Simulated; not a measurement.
# O4Cu4Li4, PBE +U: a self-consistent calculation at fixed positions

Program: an electronic-structure code (development build), plane waves with its own PAW datasets. The cell is a known structure type with other elements put in, at an estimated volume. It was generated, and needn't be a real material.

## Input

Lengths are in Å, energies in eV and positions fractional. Keys for the starting density, mixing and convergence are left out.

```yaml
crystal:
  lattice:
    - [0.0, 0.0, 3.78626817]
    - [4.23159454, -4.23159454, 1.89313408]
    - [4.23159454, 4.23159454, -1.89313408]
  atoms:
    - { symbol: O, position: [0.0, 0.3071, 0.3071] }
    - { symbol: O, position: [0.3071, 0.6929, 0.3071] }
    - { symbol: O, position: [0.0, 0.6929, 0.6929] }
    - { symbol: O, position: [0.6929, 0.3071, 0.6929] }
    - { symbol: Cu, position: [0.1569, 0.0, 0.3138] }
    - { symbol: Cu, position: [0.1569, 0.6862, 0.0] }
    - { symbol: Cu, position: [0.8431, 0.0, 0.6862] }
    - { symbol: Cu, position: [0.8431, 0.3138, 0.0] }
    - { symbol: Li, position: [0.1376, 0.3624, 0.6376] }
    - { symbol: Li, position: [0.5, 0.3624, 0.3624] }
    - { symbol: Li, position: [0.8624, 0.6376, 0.3624] }
    - { symbol: Li, position: [0.5, 0.6376, 0.6376] }
kpoints:
  mp_grid: { grid: [5, 3, 3], shift: [0.0, 0.0, 0.0] }
magnetization:
  spin_polarized: true
scf:
  occupations: { method: gaussian, width: 0.0214 }
hamiltonian:
  pseudopotentials: { kind: paw }
  xc: pbe
  hubbard:
    projectors: all-electron-ortho-atomic
    sites: [{ species: Cu, l: d, u_eff: 5.73 }]
basis:
  ecutwfc: 420
```

## Result

- Free energy: -29590.5599 eV per cell, -2465.8800 eV per atom (its zero depends on the PAW datasets)
- Energy extrapolated to zero smearing: -29590.5599 eV per cell
- Valence electrons: 112
- k-points at the start of the run: 16
- Spin: collinear, with every site's spin moment under 0.01 μB

Electrons near each atom are the smooth valence density's integral over a sphere (radii in Å: O 0.95, Cu 1.40, Li 1.40). The spheres may overlap, only waves up to 11 Å⁻¹ are summed, and the values aren't ionic charges.

| Atom | Electrons |
|---|---|
| O 1 | 5.74 |
| O 2 | 5.74 |
| O 3 | 5.74 |
| O 4 | 5.74 |
| Cu 5 | 19.14 |
| Cu 6 | 19.14 |
| Cu 7 | 19.14 |
| Cu 8 | 19.14 |
| Li 9 | 3.73 |
| Li 10 | 3.73 |
| Li 11 | 3.73 |
| Li 12 | 3.73 |

Long-wave Fourier components of the smooth valence density, as its integral over the cell times exp(-iG·r), in electrons:

| h k l | d, Å | Re | Im |
|---|---|---|---|
| 0 0 1 | 5.984 | 6.90 | 0.00 |
| 0 1 0 | 5.984 | 6.90 | 0.00 |
| 0 1 1 | 4.232 | -19.2 | 0.00 |
| 0 1 -1 | 4.232 | -19.2 | 0.00 |
| 1 0 0 | 3.456 | 39.0 | 0.00 |
| 1 1 -1 | 3.456 | 39.0 | 0.00 |
| 1 0 -1 | 3.456 | 39.0 | 0.00 |
| 1 1 0 | 3.456 | 39.0 | 0.00 |
| 0 0 2 | 2.992 | -5.69 | 0.00 |
| 0 2 0 | 2.992 | -5.69 | 0.00 |
| 1 0 1 | 2.677 | -18.2 | 0.00 |
| 1 0 -2 | 2.677 | -18.2 | 0.00 |
| 1 1 1 | 2.677 | -18.2 | 0.00 |
| 1 1 -2 | 2.677 | -18.2 | 0.00 |

This state isn't known to be the ground state.
